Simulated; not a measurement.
# Ni2Cl4, PBE +U: a self-consistent calculation at fixed positions

Program: an electronic-structure code (development build), plane waves with its own PAW datasets. The cell is a known structure type with other elements put in, at an estimated volume. It was generated, and needn't be a real material.

## Input

Lengths are in Å, energies in eV and positions fractional. Keys for the starting density, mixing and convergence are left out.

```yaml
crystal:
  lattice:
    - [5.58686166, 0.0, 0.0]
    - [0.0, 5.58686166, 0.0]
    - [0.0, 0.0, 3.67253288]
  atoms:
    - { symbol: Ni, position: [0.0, 0.0, 0.0], spin: 2.0 }
    - { symbol: Ni, position: [0.5, 0.5, 0.5], spin: 2.0 }
    - { symbol: Cl, position: [0.304, 0.304, 0.0] }
    - { symbol: Cl, position: [0.696, 0.696, 0.0] }
    - { symbol: Cl, position: [0.804, 0.196, 0.5] }
    - { symbol: Cl, position: [0.196, 0.804, 0.5] }
kpoints:
  mp_grid: { grid: [3, 3, 5], shift: [0.0, 0.0, 0.5] }
magnetization:
  spin_polarized: true
scf:
  occupations: { method: fermi_dirac, width: 0.0149 }
  lower_state_search: full
hamiltonian:
  pseudopotentials: { kind: paw }
  xc: pbe
  hubbard:
    projectors: all-electron-ortho-atomic
    sites: [{ species: Ni, l: d, u_eff: 5.57 }]
basis:
  ecutwfc: 420
```

## Result

- Free energy: -15998.4852 eV per cell, -2666.4142 eV per atom (its zero depends on the PAW datasets)
- Energy extrapolated to zero smearing: -15998.4852 eV per cell
- Valence electrons: 64
- k-points at the start of the run: 23 (the crystal's symmetry wasn't imposed)
- Spin: collinear
- Total spin moment of the cell: about 0.0 μB

Electrons near each atom are the smooth valence density's integral over a sphere (radii in Å: Ni 1.38, Cl 1.28). The spheres may overlap, only waves up to 11 Å⁻¹ are summed, and the values aren't ionic charges. The spin moments are the program's own, from other spheres that don't overlap.

| Atom | Electrons | Spin moment, μB |
|---|---|---|
| Ni 1 | 17.26 | -1.65 |
| Ni 2 | 17.26 | 1.65 |
| Cl 3 | 6.29 | 0.04 |
| Cl 4 | 6.29 | 0.04 |
| Cl 5 | 6.29 | -0.04 |
| Cl 6 | 6.29 | -0.04 |

Long-wave Fourier components of the smooth valence density, as its integral over the cell times exp(-iG·r), in electrons:

| h k l | d, Å | Re | Im |
|---|---|---|---|
| 1 1 0 | 3.950 | 31.7 | 0.00 |
| 1 -1 0 | 3.950 | 31.7 | 0.00 |
| 0 1 1 | 3.069 | 22.3 | 0.00 |
| 0 1 -1 | 3.069 | 22.3 | 0.00 |
| 1 0 1 | 3.069 | 22.3 | 0.00 |
| 1 0 -1 | 3.069 | 22.3 | 0.00 |
| 0 2 0 | 2.793 | 16.2 | 0.00 |
| 2 0 0 | 2.793 | 16.2 | 0.00 |
| 1 1 1 | 2.690 | -10.5 | 0.00 |
| 1 1 -1 | 2.690 | -10.5 | 0.00 |
| 1 -1 1 | 2.690 | 10.5 | 0.00 |
| 1 -1 -1 | 2.690 | 10.5 | 0.00 |
| 1 2 0 | 2.498 | 6.11 | 0.00 |
| 1 -2 0 | 2.498 | -6.11 | 0.00 |

This state isn't known to be the ground state.
